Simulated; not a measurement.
# Cs4K4F12, r2SCAN: a self-consistent calculation at fixed positions

Program: an electronic-structure code (development build), plane waves with its own PAW datasets. The cell is disordered. It was generated, and needn't be a real material.

## Input

Lengths are in Å, energies in eV and positions fractional. Keys for the starting density, mixing and convergence are left out.

```yaml
crystal:
  lattice:
    - [7.229876, 0.820734, -0.146035]
    - [1.225911, 7.394856, -0.596243]
    - [0.506694, -0.036731, 8.830166]
  atoms:
    - { symbol: Cs, position: [0.045527, 0.305493, 0.022697] }
    - { symbol: Cs, position: [0.14107, 0.750847, 0.856091] }
    - { symbol: Cs, position: [0.685203, 0.287826, 0.699231] }
    - { symbol: Cs, position: [0.50519, 0.457683, 0.304253] }
    - { symbol: K, position: [0.03237, 0.496838, 0.50612] }
    - { symbol: K, position: [0.304355, 0.963793, 0.277338] }
    - { symbol: K, position: [0.671237, 0.030427, 0.04114] }
    - { symbol: K, position: [0.603614, 0.806185, 0.697629] }
    - { symbol: F, position: [0.364532, 0.001841, 0.913773] }
    - { symbol: F, position: [0.250352, 0.960211, 0.631353] }
    - { symbol: F, position: [0.750726, 0.829197, 0.266591] }
    - { symbol: F, position: [0.385056, 0.424607, 0.003283] }
    - { symbol: F, position: [0.607238, 0.784278, 0.404723] }
    - { symbol: F, position: [0.172834, 0.641823, 0.158197] }
    - { symbol: F, position: [0.301259, 0.136458, 0.542617] }
    - { symbol: F, position: [0.814423, 0.672642, 0.110748] }
    - { symbol: F, position: [0.977393, 0.848257, 0.164363] }
    - { symbol: F, position: [0.962448, 0.660936, 0.257691] }
    - { symbol: F, position: [0.662355, 0.692217, 0.966582] }
    - { symbol: F, position: [0.877413, 0.19059, 0.313226] }
kpoints:
  mp_grid: { grid: [3, 3, 2], shift: [0.5, 0.5, 0.0] }
magnetization:
  spin_polarized: false
scf:
  occupations: { method: fermi_dirac }
  lower_state_search: "off"
hamiltonian:
  pseudopotentials: { kind: paw }
  xc: r2scan
basis:
  ecutwfc: 500
```

## Result

- Free energy: -38621.2400 eV per cell, -1931.0620 eV per atom (its zero depends on the PAW datasets)
- Energy extrapolated to zero smearing: -38621.1008 eV per cell
- Valence electrons: 156
- k-points at the start of the run: 10
- Spin: not polarised

Electrons near each atom are the smooth valence density's integral over a sphere (radii in Å: Cs 1.40, K 1.40, F 0.96). The spheres may overlap, only waves up to 11 Å⁻¹ are summed, and the values aren't ionic charges.

| Atom | Electrons |
|---|---|
| Cs 1 | 6.69 |
| Cs 2 | 6.68 |
| Cs 3 | 6.66 |
| Cs 4 | 6.69 |
| K 5 | 7.80 |
| K 6 | 7.82 |
| K 7 | 7.87 |
| K 8 | 7.86 |
| F 9 | 6.70 |
| F 10 | 6.67 |
| F 11 | 6.67 |
| F 12 | 6.68 |
| F 13 | 6.68 |
| F 14 | 6.67 |
| F 15 | 6.66 |
| F 16 | 6.66 |
| F 17 | 6.72 |
| F 18 | 6.72 |
| F 19 | 6.65 |
| F 20 | 6.66 |

Long-wave Fourier components of the smooth valence density, as its integral over the cell times exp(-iG·r), in electrons:

| h k l | d, Å | Re | Im |
|---|---|---|---|
| 0 0 1 | 8.805 | 14.6 | -25.7 |
| 0 1 0 | 7.203 | 9.11 | 27.5 |
| 1 0 0 | 6.986 | -0.28 | 2.77 |
| 1 1 0 | 5.902 | -23.8 | -2.61 |
| 0 1 -1 | 5.830 | -17.6 | 3.30 |
| 1 0 1 | 5.637 | 14.0 | -13.5 |
| 0 1 1 | 5.351 | 9.74 | 16.2 |
| 1 0 -1 | 5.322 | -10.2 | 21.7 |
| 1 1 -1 | 4.952 | -14.0 | 15.2 |
| 1 1 1 | 4.854 | 19.4 | 20.3 |
| 1 -1 0 | 4.436 | 0.36 | -8.89 |
| 0 0 2 | 4.403 | -1.80 | -7.98 |
| 1 -1 1 | 4.116 | 8.91 | -7.70 |
| 0 1 -2 | 3.912 | -11.1 | -16.4 |

This state isn't known to be the ground state.
